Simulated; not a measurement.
# C2NSePH8, a composed functional: a self-consistent calculation at fixed positions

Program: an electronic-structure code (development build), plane waves with its own PAW datasets. The system is an isolated atom, molecule or cluster in a periodic box.

## Input

Lengths are in Å, energies in eV and positions fractional. Keys for the starting density, mixing and convergence are left out.

```yaml
crystal:
  lattice:
    - [11.34815, 0.0, 0.0]
    - [0.0, 11.239277, 0.0]
    - [0.0, 0.0, 10.083705]
  atoms:
    - { symbol: C, position: [0.578219877, 0.389530009, 0.439090899] }
    - { symbol: C, position: [0.597835481, 0.440833444, 0.577558474] }
    - { symbol: "N", position: [0.505484807, 0.524357672, 0.622900432] }
    - { symbol: Se, position: [0.525026262, 0.66631238, 0.519583466] }
    - { symbol: P, position: [0.40691044, 0.625834187, 0.34963525] }
    - { symbol: H, position: [0.60027674, 0.452881276, 0.36283409] }
    - { symbol: H, position: [0.487599978, 0.371357436, 0.437575936] }
    - { symbol: H, position: [0.640221399, 0.313687329, 0.43103645] }
    - { symbol: H, position: [0.689322163, 0.494748949, 0.589250481] }
    - { symbol: H, position: [0.614375761, 0.373356614, 0.65036475] }
    - { symbol: H, position: [0.43162407, 0.48530341, 0.595482228] }
    - { symbol: H, position: [0.310677837, 0.686312671, 0.404480596] }
    - { symbol: H, position: [0.380733183, 0.514921662, 0.397977545] }
kpoints:
  mp_grid: { grid: [1, 1, 1], shift: [0.0, 0.0, 0.0] }
magnetization:
  spin_polarized: false
scf:
  occupations: { method: fermi_dirac }
  lower_state_search: "off"
hamiltonian:
  pseudopotentials: { kind: paw }
  xc:
    exchange: { pbe: { weight: 1.0, kappa: 1.122, mu: 0.253 } }
    correlation: pbe
basis:
  ecutwfc: 420
```

## Result

- Free energy: -7276.9173 eV per cell, -559.7629 eV per atom (its zero depends on the PAW datasets)
- Energy extrapolated to zero smearing: -7276.9173 eV per cell
- Valence electrons: 42
- k-points at the start of the run: 1
- Spin: not polarised

Electrons near each atom are the smooth valence density's integral over a sphere (radii in Å: C 1.06, N 1.02, Se 1.40, P 1.39, H 0.66). The spheres may overlap, only waves up to 11 Å⁻¹ are summed, and the values aren't ionic charges.

| Atom | Electrons |
|---|---|
| C 1 | 4.69 |
| C 2 | 4.62 |
| N 3 | 5.29 |
| Se 4 | 15.24 |
| P 5 | 5.04 |
| H 6 | 0.90 |
| H 7 | 0.94 |
| H 8 | 0.86 |
| H 9 | 0.77 |
| H 10 | 0.91 |
| H 11 | 1.04 |
| H 12 | 0.77 |
| H 13 | 0.79 |

Long-wave Fourier components of the smooth valence density, as its integral over the cell times exp(-iG·r), in electrons:

| h k l | d, Å | Re | Im |
|---|---|---|---|
| 1 0 0 | 11.348 | -36.0 | 4.92 |
| 0 1 0 | 11.239 | -28.3 | 12.0 |
| 0 0 1 | 10.084 | -34.2 | 1.19 |
| 1 1 0 | 7.986 | 27.7 | -15.1 |
| 1 -1 0 | 7.986 | 20.5 | 7.60 |
| 1 0 1 | 7.538 | 26.1 | -7.01 |
| 1 0 -1 | 7.538 | 33.2 | -3.18 |
| 0 1 1 | 7.506 | 22.8 | -12.5 |
| 0 1 -1 | 7.506 | 22.1 | -8.43 |
| 1 1 1 | 6.260 | -18.5 | 13.9 |
| 1 1 -1 | 6.260 | -24.3 | 13.6 |
| 1 -1 1 | 6.260 | -15.0 | -2.11 |
| 1 -1 -1 | 6.260 | -19.2 | -10.6 |
| 2 0 0 | 5.674 | 23.0 | -8.26 |

This state isn't known to be the ground state.
